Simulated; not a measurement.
# FeO3Ba, PBE0: a self-consistent calculation at fixed positions

Program: an electronic-structure code (development build), plane waves with its own PAW datasets. The cell is strained, with displaced atoms. It was generated, and needn't be a real material.

## Input

Lengths are in Å, energies in eV and positions fractional. Keys for the starting density, mixing and convergence are left out.

```yaml
crystal:
  lattice:
    - [4.042214, -0.009976, 0.032159]
    - [-0.009976, 4.142447, -0.008081]
    - [0.032159, -0.008081, 4.101196]
  atoms:
    - { symbol: Fe, position: [0.505915, 0.498073, 0.455681], spin: 4.0 }
    - { symbol: O, position: [0.462537, 0.530233, 0.022477] }
    - { symbol: O, position: [0.970271, 0.506154, 0.518762] }
    - { symbol: O, position: [0.500357, 0.014385, 0.522728] }
    - { symbol: Ba, position: [0.983885, 0.978138, 0.024243] }
kpoints:
  mp_grid: { grid: [3, 3, 3], shift: [0, 0, 0] }
magnetization:
  spin_polarized: true
scf:
  occupations: { method: fermi_dirac }
  lower_state_search: full
hamiltonian:
  pseudopotentials: { kind: paw }
  xc: pbe0
basis:
  ecutwfc: 420
```

## Result

The hybrid ran on the mesh above. Its free energy and density were then corrected to a 5×4×5 mesh, by adding the change that a PBE run showed between the two meshes.

- Free energy: -12136.1093 eV per cell, -2427.2219 eV per atom (its zero depends on the PAW datasets)
- Valence electrons: 44
- Spin: collinear
- Total spin moment of the cell: about 4.0 μB

Electrons near each atom are the smooth valence density's integral over a sphere (radii in Å: Fe 1.40, O 0.95, Ba 1.40). The spheres may overlap, only waves up to 11 Å⁻¹ are summed, and the values aren't ionic charges. The spin moments are the program's own, from other spheres that don't overlap.

| Atom | Electrons | Spin moment, μB |
|---|---|---|
| Fe 1 | 15.87 | 3.44 |
| O 2 | 5.66 | 0.10 |
| O 3 | 5.63 | 0.02 |
| O 4 | 5.61 | -0.04 |
| Ba 5 | 7.38 | 0.00 |

Long-wave Fourier components of the smooth valence density, as its integral over the cell times exp(-iG·r), in electrons:

| h k l | d, Å | Re | Im |
|---|---|---|---|
| 0 1 0 | 4.142 | -12.5 | 1.30 |
| 0 0 1 | 4.101 | -12.1 | -3.74 |
| 1 0 0 | 4.042 | -12.5 | 0.81 |
| 0 1 -1 | 2.920 | 9.17 | -1.65 |
| 0 1 1 | 2.909 | 9.53 | 4.91 |
| 1 0 1 | 2.902 | 9.31 | 1.10 |
| 1 -1 0 | 2.900 | 9.37 | -0.25 |
| 1 1 0 | 2.886 | 9.56 | 0.42 |
| 1 0 -1 | 2.856 | 9.36 | -4.95 |
| 1 -1 1 | 2.384 | 3.62 | -1.31 |
| 1 1 1 | 2.370 | 3.69 | -3.37 |
| 1 -1 -1 | 2.352 | 3.00 | 7.40 |
| 1 1 -1 | 2.351 | 3.50 | 5.45 |
| 0 2 0 | 2.071 | 18.8 | -1.48 |

This state isn't known to be the ground state. A hybrid can settle in a wrong state on a partly filled d or f shell, so these values are doubtful.
